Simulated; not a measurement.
# S4N4C4Sr2, r2SCAN: a self-consistent calculation at fixed positions

Program: an electronic-structure code (development build), plane waves with its own PAW datasets. The cell is a known structure type with other elements put in, at an estimated volume. It was generated, and needn't be a real material.

## Input

Lengths are in Å, energies in eV and positions fractional. Keys for the starting density, mixing and convergence are left out.

```yaml
crystal:
  lattice:
    - [4.889752, 3.266275, 0.0]
    - [4.889752, -3.266275, 0.0]
    - [0.114554, 0.0, -8.003889]
  atoms:
    - { symbol: S, position: [0.7378, 0.8571, 0.32446] }
    - { symbol: S, position: [0.1429, 0.2622, 0.17554] }
    - { symbol: S, position: [0.2622, 0.1429, 0.67554] }
    - { symbol: S, position: [0.8571, 0.7378, 0.82446] }
    - { symbol: "N", position: [0.7714, 0.3418, 0.5504] }
    - { symbol: "N", position: [0.6582, 0.2286, 0.9496] }
    - { symbol: "N", position: [0.2286, 0.6582, 0.4496] }
    - { symbol: "N", position: [0.3418, 0.7714, 0.0504] }
    - { symbol: C, position: [0.9764, 0.256, 0.6015] }
    - { symbol: C, position: [0.744, 0.0236, 0.8985] }
    - { symbol: C, position: [0.0236, 0.744, 0.3985] }
    - { symbol: C, position: [0.256, 0.9764, 0.1015] }
    - { symbol: Sr, position: [0.59235, 0.40765, 0.25] }
    - { symbol: Sr, position: [0.40765, 0.59235, 0.75] }
kpoints:
  mp_grid: { grid: [4, 4, 3], shift: [0.0, 0.0, 0.5] }
magnetization:
  spin_polarized: false
scf:
  occupations: { method: gaussian, width: 0.0144 }
  lower_state_search: "off"
hamiltonian:
  pseudopotentials: { kind: paw }
  xc: r2scan
basis:
  ecutwfc: 500
```

## Result

- Free energy: -13287.0529 eV per cell, -949.0752 eV per atom (its zero depends on the PAW datasets)
- Energy extrapolated to zero smearing: -13287.0529 eV per cell
- Valence electrons: 80
- k-points at the start of the run: 17
- Spin: not polarised

Electrons near each atom are the smooth valence density's integral over a sphere (radii in Å: S 1.32, N 1.02, C 1.06, Sr 1.40). The spheres may overlap, only waves up to 11 Å⁻¹ are summed, and the values aren't ionic charges.

| Atom | Electrons |
|---|---|
| S 1 | 5.63 |
| S 2 | 5.63 |
| S 3 | 5.63 |
| S 4 | 5.63 |
| N 5 | 5.33 |
| N 6 | 5.33 |
| N 7 | 5.33 |
| N 8 | 5.33 |
| C 9 | 4.72 |
| C 10 | 4.72 |
| C 11 | 4.72 |
| C 12 | 4.72 |
| Sr 13 | 8.02 |
| Sr 14 | 8.02 |

Long-wave Fourier components of the smooth valence density, as its integral over the cell times exp(-iG·r), in electrons:

| h k l | d, Å | Re | Im |
|---|---|---|---|
| 0 1 0 | 5.432 | -4.81 | 0.00 |
| 1 0 0 | 5.432 | -4.81 | 0.00 |
| 1 1 0 | 4.889 | 14.1 | 0.00 |
| 0 1 1 | 4.511 | 7.70 | 0.00 |
| 1 0 1 | 4.511 | -7.70 | 0.00 |
| 0 1 -1 | 4.478 | 7.69 | 0.00 |
| 1 0 -1 | 4.478 | -7.69 | 0.00 |
| 0 0 2 | 4.002 | -4.53 | 0.00 |
| 1 -1 0 | 3.266 | -1.87 | 0.00 |
| 0 1 2 | 3.234 | -6.23 | 0.00 |
| 1 0 2 | 3.234 | -6.23 | 0.00 |
| 0 1 -2 | 3.210 | 16.6 | 0.00 |
| 1 0 -2 | 3.210 | 16.6 | 0.00 |
| 1 1 2 | 3.119 | -14.4 | 0.00 |

This state isn't known to be the ground state.
